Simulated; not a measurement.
# Zr4S2, r2SCANh: a self-consistent calculation at fixed positions

Program: an electronic-structure code (development build), plane waves with its own PAW datasets. The cell is a known structure type with other elements put in, at an estimated volume. It was generated, and needn't be a real material.

## Input

Lengths are in Å, energies in eV and positions fractional. Keys for the starting density, mixing and convergence are left out.

```yaml
crystal:
  lattice:
    - [-3.382693, 3.382693, 2.933014]
    - [3.382693, -3.382693, 2.933014]
    - [3.382693, 3.382693, -2.933014]
  atoms:
    - { symbol: Zr, position: [0.6704, 0.1704, 0.8408] }
    - { symbol: Zr, position: [0.1704, 0.3296, 0.5] }
    - { symbol: Zr, position: [0.3296, 0.8296, 0.1592] }
    - { symbol: Zr, position: [0.8296, 0.6704, 0.5] }
    - { symbol: S, position: [0.25, 0.25, 0.0] }
    - { symbol: S, position: [0.75, 0.75, 0.0] }
kpoints:
  mp_grid: { grid: [2, 2, 2], shift: [0, 0, 0] }
magnetization:
  spin_polarized: false
scf:
  occupations: { method: gaussian, width: 0.2236 }
hamiltonian:
  pseudopotentials: { kind: paw }
  xc: r2scanh
basis:
  ecutwfc: 500
```

## Result

The hybrid ran on the mesh above. Its free energy and density were then corrected to a 4×4×4 mesh, by adding the change that an r2SCAN run showed between the two meshes.

- Free energy: -18595.6262 eV per cell, -3099.2710 eV per atom (its zero depends on the PAW datasets)
- Valence electrons: 60
- k-points at the start of the run: 4
- Spin: not polarised

Electrons near each atom are the smooth valence density's integral over a sphere (radii in Å: Zr 1.40, S 1.32). The spheres may overlap, only waves up to 11 Å⁻¹ are summed, and the values aren't ionic charges.

| Atom | Electrons |
|---|---|
| Zr 1 | 9.77 |
| Zr 2 | 9.77 |
| Zr 3 | 9.77 |
| Zr 4 | 9.77 |
| S 5 | 5.41 |
| S 6 | 5.41 |

Long-wave Fourier components of the smooth valence density, as its integral over the cell times exp(-iG·r), in electrons:

| h k l | d, Å | Re | Im |
|---|---|---|---|
| 0 0 1 | 4.784 | 0.41 | 0.00 |
| 1 -1 0 | 4.784 | 0.41 | 0.00 |
| 1 -1 1 | 3.383 | -7.98 | 0.00 |
| 1 -1 -1 | 3.383 | -7.98 | 0.00 |
| 1 1 -1 | 2.933 | 17.7 | 0.00 |
| 0 1 1 | 2.689 | 14.8 | 0.00 |
| 0 1 -2 | 2.689 | -14.8 | 0.00 |
| 1 0 1 | 2.689 | -14.8 | 0.00 |
| 1 0 -2 | 2.689 | 14.8 | 0.00 |
| 1 -2 0 | 2.689 | -14.8 | 0.00 |
| 1 -2 1 | 2.689 | 14.8 | 0.00 |
| 2 -1 0 | 2.689 | 14.8 | 0.00 |
| 2 -1 -1 | 2.689 | -14.8 | 0.00 |
| 0 2 -1 | 2.501 | -7.72 | 0.00 |

This state isn't known to be the ground state.
